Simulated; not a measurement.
# Tl2Ti2O6, PBEsol with spin-orbit coupling: a self-consistent calculation at fixed positions

Program: an electronic-structure code (development build), plane waves with its own PAW datasets. The cell is a known structure type with other elements put in, then strained and with its atoms displaced. It was generated, and needn't be a real material.

## Input

Lengths are in Å, energies in eV and positions fractional. Keys for the starting density, mixing and convergence are left out.

```yaml
crystal:
  lattice:
    - [2.545728, -1.662678, -4.341618]
    - [0.110559, 3.218788, -4.448751]
    - [3.434513, 1.658059, 4.190489]
  atoms:
    - { symbol: Tl, position: [0.344696, 0.340869, 0.012303] }
    - { symbol: Tl, position: [0.647855, 0.670909, 0.976946] }
    - { symbol: Ti, position: [0.122752, 0.177328, 0.469148] }
    - { symbol: Ti, position: [0.799807, 0.879517, 0.548749] }
    - { symbol: O, position: [0.539366, 0.976642, 0.76975] }
    - { symbol: O, position: [0.25604, 0.540177, 0.764504] }
    - { symbol: O, position: [0.010337, 0.24634, 0.809709] }
    - { symbol: O, position: [0.438113, 0.043588, 0.264565] }
    - { symbol: O, position: [0.714908, 0.475659, 0.203052] }
    - { symbol: O, position: [0.004289, 0.783957, 0.199416] }
kpoints:
  mp_grid: { grid: [4, 4, 4], shift: [0.5, 0.0, 0.5] }
magnetization:
  noncollinear: true
  spin_orbit: true
scf:
  occupations: { method: fermi_dirac }
hamiltonian:
  pseudopotentials: { kind: paw_fr }
  xc: pbesol
basis:
  ecutwfc: 420
```

## Result

- Free energy: -30968.2660 eV per cell, -3096.8266 eV per atom (its zero depends on the PAW datasets)
- Energy extrapolated to zero smearing: -30968.1576 eV per cell
- Valence electrons: 86
- k-points at the start of the run: 32
- Spin: spinor wavefunctions, with every site's spin moment under 0.01 μB

Electrons near each atom are the smooth valence density's integral over a sphere (radii in Å: Tl 1.40, Ti 1.40, O 0.95). The spheres may overlap, only waves up to 11 Å⁻¹ are summed, and the values aren't ionic charges.

| Atom | Electrons |
|---|---|
| Tl 1 | 12.35 |
| Tl 2 | 12.13 |
| Ti 3 | 10.90 |
| Ti 4 | 10.93 |
| O 5 | 5.78 |
| O 6 | 5.72 |
| O 7 | 5.76 |
| O 8 | 5.68 |
| O 9 | 5.78 |
| O 10 | 5.63 |

Long-wave Fourier components of the smooth valence density, as its integral over the cell times exp(-iG·r), in electrons:

| h k l | d, Å | Re | Im |
|---|---|---|---|
| 0 0 1 | 4.982 | 7.20 | 1.74 |
| 0 1 0 | 4.610 | 2.30 | -1.81 |
| 1 0 0 | 4.468 | -2.31 | 0.67 |
| 1 1 -1 | 4.331 | 3.12 | 2.26 |
| 1 1 0 | 4.093 | -19.5 | -0.33 |
| 0 1 -1 | 3.962 | -20.3 | 2.06 |
| 1 0 -1 | 3.853 | -17.0 | -0.83 |
| 0 1 1 | 3.001 | -15.6 | 1.61 |
| 1 0 1 | 2.970 | -10.6 | -0.92 |
| 1 1 -2 | 2.800 | -15.2 | 1.10 |
| 1 2 -1 | 2.738 | 12.5 | -0.04 |
| 1 -1 0 | 2.726 | 17.9 | 5.26 |
| 2 1 -1 | 2.643 | 11.3 | 4.86 |
| 1 1 1 | 2.611 | -1.89 | -2.34 |

A later search on this cell and these settings reached a lower state, so the state above isn't the ground state.
